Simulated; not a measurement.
# Al2In2, PBEsol: a self-consistent calculation at fixed positions

Program: an electronic-structure code (development build), plane waves with its own PAW datasets. The cell is a known structure type with other elements put in, then strained and with its atoms displaced. It was generated, and needn't be a real material.

## Input

Lengths are in Å, energies in eV and positions fractional. Keys for the starting density, mixing and convergence are left out.

```yaml
crystal:
  lattice:
    - [4.53176, 0.012678, 0.002092]
    - [0.012678, 4.555137, 0.009655]
    - [0.002006, 0.009258, 4.400612]
  atoms:
    - { symbol: Al, position: [0.968963, 0.481958, 0.51244] }
    - { symbol: Al, position: [0.488304, 0.061801, 0.52512] }
    - { symbol: In, position: [0.997578, 0.931395, 0.097032] }
    - { symbol: In, position: [0.559681, 0.483454, 0.987513] }
kpoints:
  mp_grid: { grid: [4, 4, 4], shift: [0.5, 0.0, 0.5] }
magnetization:
  spin_polarized: false
scf:
  occupations: { method: fermi_dirac, width: 0.0431 }
  lower_state_search: "off"
hamiltonian:
  pseudopotentials: { kind: paw }
  xc: pbesol
basis:
  ecutwfc: 420
```

## Result

- Free energy: -12098.9226 eV per cell, -3024.7306 eV per atom (its zero depends on the PAW datasets)
- Energy extrapolated to zero smearing: -12098.9156 eV per cell
- Valence electrons: 32
- k-points at the start of the run: 32
- Spin: not polarised

Electrons near each atom are the smooth valence density's integral over a sphere (radii in Å: Al 1.40, In 1.40). The spheres may overlap, only waves up to 11 Å⁻¹ are summed, and the values aren't ionic charges.

| Atom | Electrons |
|---|---|
| Al 1 | 1.88 |
| Al 2 | 1.83 |
| In 3 | 11.49 |
| In 4 | 11.50 |

Long-wave Fourier components of the smooth valence density, as its integral over the cell times exp(-iG·r), in electrons:

| h k l | d, Å | Re | Im |
|---|---|---|---|
| 0 1 0 | 4.555 | -0.95 | 2.42 |
| 1 0 0 | 4.532 | 0.67 | 3.97 |
| 0 0 1 | 4.401 | 15.1 | -4.53 |
| 1 1 0 | 3.222 | 13.8 | 1.32 |
| 1 -1 0 | 3.204 | 13.2 | -7.25 |
| 0 1 1 | 3.172 | 0.12 | -2.50 |
| 1 0 1 | 3.158 | -1.02 | -2.25 |
| 0 1 -1 | 3.158 | -3.91 | 6.85 |
| 1 0 -1 | 3.156 | -0.68 | 8.03 |
| 1 1 1 | 2.604 | 13.2 | -2.34 |
| 1 1 -1 | 2.595 | 9.61 | 3.45 |
| 1 -1 -1 | 2.593 | 12.2 | -2.08 |
| 1 -1 1 | 2.587 | 9.65 | -8.03 |
| 0 2 0 | 2.277 | 9.07 | 5.42 |

This state isn't known to be the ground state.
